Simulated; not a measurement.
# SrSi2H, r2SCAN: a self-consistent calculation at fixed positions

Program: an electronic-structure code (development build), plane waves with its own PAW datasets. The cell is a known structure type with other elements put in, then strained and with its atoms displaced. It was generated, and needn't be a real material.

## Input

Lengths are in Å, energies in eV and positions fractional. Keys for the starting density, mixing and convergence are left out.

```yaml
crystal:
  lattice:
    - [2.039165, 3.539508, -0.007892]
    - [-2.01427, 3.525135, 0.011415]
    - [-0.023062, 0.002429, 4.870753]
  atoms:
    - { symbol: Sr, position: [0.005277, 0.990442, 0.999601] }
    - { symbol: Si, position: [0.673616, 0.666191, 0.543102] }
    - { symbol: H, position: [0.671594, 0.66766, 0.903235] }
    - { symbol: Si, position: [0.338507, 0.312512, 0.44203] }
kpoints:
  mp_grid: { grid: [5, 5, 4], shift: [0.5, 0.5, 0.5] }
magnetization:
  spin_polarized: false
scf:
  occupations: { method: fermi_dirac }
  lower_state_search: "off"
hamiltonian:
  pseudopotentials: { kind: paw }
  xc: r2scan
basis:
  ecutwfc: 500
```

## Result

- Free energy: -4850.1017 eV per cell, -1212.5254 eV per atom (its zero depends on the PAW datasets)
- Energy extrapolated to zero smearing: -4850.0722 eV per cell
- Valence electrons: 19
- k-points at the start of the run: 50
- Spin: not polarised

Electrons near each atom are the smooth valence density's integral over a sphere (radii in Å: Sr 1.40, Si 1.40, H 0.66). The spheres may overlap, only waves up to 11 Å⁻¹ are summed, and the values aren't ionic charges.

| Atom | Electrons |
|---|---|
| Sr 1 | 8.11 |
| Si 2 | 3.51 |
| H 3 | 0.69 |
| Si 4 | 3.48 |

Long-wave Fourier components of the smooth valence density, as its integral over the cell times exp(-iG·r), in electrons:

| h k l | d, Å | Re | Im |
|---|---|---|---|
| 0 0 1 | 4.871 | 3.06 | 0.24 |
| 1 1 0 | 3.532 | 3.23 | -0.51 |
| 1 0 0 | 3.526 | 3.52 | 0.51 |
| 0 1 0 | 3.505 | 3.67 | 0.86 |
| 1 0 -1 | 2.867 | 5.80 | 0.39 |
| 1 1 1 | 2.861 | 5.84 | -0.43 |
| 1 1 -1 | 2.858 | 4.22 | -0.25 |
| 0 1 1 | 2.857 | 3.93 | 0.67 |
| 1 0 1 | 2.846 | 4.05 | 0.25 |
| 0 1 -1 | 2.833 | 5.56 | 0.92 |
| 0 0 2 | 2.435 | 4.33 | 0.55 |
| 2 1 0 | 2.042 | 2.99 | -0.05 |
| 1 2 0 | 2.030 | 2.90 | 0.19 |
| 1 -1 0 | 2.027 | 2.94 | -0.24 |

This state isn't known to be the ground state.
